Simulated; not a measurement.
# Ti12Hg4, PBE: a self-consistent calculation at fixed positions

Program: an electronic-structure code (development build), plane waves with its own PAW datasets. The cell is a slab in vacuum. It was generated, and needn't be a real material.

## Input

Lengths are in Å, energies in eV and positions fractional. Keys for the starting density, mixing and convergence are left out.

```yaml
crystal:
  lattice:
    - [4.262536, 0.0, 0.0]
    - [-0.175878, 4.366638, 0.0]
    - [0.0, 0.0, 22.996231]
  atoms:
    - { symbol: Ti, position: [0.510924, 0.99508, 0.044402] }
    - { symbol: Ti, position: [0.482704, 0.997079, 0.213216] }
    - { symbol: Ti, position: [0.443736, 0.971056, 0.391907] }
    - { symbol: Ti, position: [0.394387, 0.956146, 0.558422] }
    - { symbol: Ti, position: [0.475749, 0.463051, 0.12363] }
    - { symbol: Ti, position: [0.437397, 0.469252, 0.300093] }
    - { symbol: Ti, position: [0.401086, 0.478879, 0.477189] }
    - { symbol: Ti, position: [0.403298, 0.435694, 0.645582] }
    - { symbol: Ti, position: [0.989271, 0.508709, 0.043442] }
    - { symbol: Ti, position: [0.966789, 0.47809, 0.215855] }
    - { symbol: Ti, position: [0.924, 0.472479, 0.390239] }
    - { symbol: Ti, position: [0.903451, 0.470293, 0.557188] }
    - { symbol: Hg, position: [0.962021, 0.998158, 0.126181] }
    - { symbol: Hg, position: [0.950432, 0.984251, 0.29954] }
    - { symbol: Hg, position: [0.89744, 0.950936, 0.473671] }
    - { symbol: Hg, position: [0.882213, 0.937682, 0.643817] }
kpoints:
  mp_grid: { grid: [4, 4, 1], shift: [0.0, 0.0, 0.0] }
magnetization:
  spin_polarized: false
scf:
  occupations: { method: fermi_dirac }
  lower_state_search: "off"
hamiltonian:
  pseudopotentials: { kind: paw }
  xc: pbe
basis:
  ecutwfc: 420
```

## Result

- Free energy: -85245.9092 eV per cell, -5327.8693 eV per atom (its zero depends on the PAW datasets)
- Energy extrapolated to zero smearing: -85245.4302 eV per cell
- Valence electrons: 224
- k-points at the start of the run: 10
- Spin: not polarised

Electrons near each atom are the smooth valence density's integral over a sphere (radii in Å: Ti 1.40, Hg 1.40). The spheres may overlap, only waves up to 11 Å⁻¹ are summed, and the values aren't ionic charges.

| Atom | Electrons |
|---|---|
| Ti 1 | 10.72 |
| Ti 2 | 10.79 |
| Ti 3 | 10.79 |
| Ti 4 | 10.83 |
| Ti 5 | 10.87 |
| Ti 6 | 10.79 |
| Ti 7 | 10.89 |
| Ti 8 | 10.58 |
| Ti 9 | 10.68 |
| Ti 10 | 10.79 |
| Ti 11 | 10.78 |
| Ti 12 | 10.84 |
| Hg 13 | 18.86 |
| Hg 14 | 18.81 |
| Hg 15 | 18.90 |
| Hg 16 | 18.69 |

Long-wave Fourier components of the smooth valence density, as its integral over the cell times exp(-iG·r), in electrons:

| h k l | d, Å | Re | Im |
|---|---|---|---|
| 0 0 1 | 22.996 | -50.7 | -68.8 |
| 0 0 2 | 11.498 | 17.4 | -47.9 |
| 0 0 3 | 7.665 | 4.64 | -3.62 |
| 0 0 4 | 5.749 | -15.5 | -11.7 |
| 0 0 5 | 4.599 | -13.9 | -28.8 |
| 0 1 0 | 4.367 | 25.3 | 4.39 |
| 0 1 1 | 4.290 | -10.6 | -14.1 |
| 0 1 -1 | 4.290 | -2.57 | 0.87 |
| 1 0 0 | 4.259 | 21.4 | 15.8 |
| 1 0 1 | 4.188 | -3.76 | -12.9 |
| 1 0 -1 | 4.188 | -6.81 | 2.76 |
| 0 1 2 | 4.082 | -2.03 | -1.80 |
| 0 1 -2 | 4.082 | -1.59 | 12.0 |
| 1 0 2 | 3.994 | 3.00 | -3.01 |

This state isn't known to be the ground state.
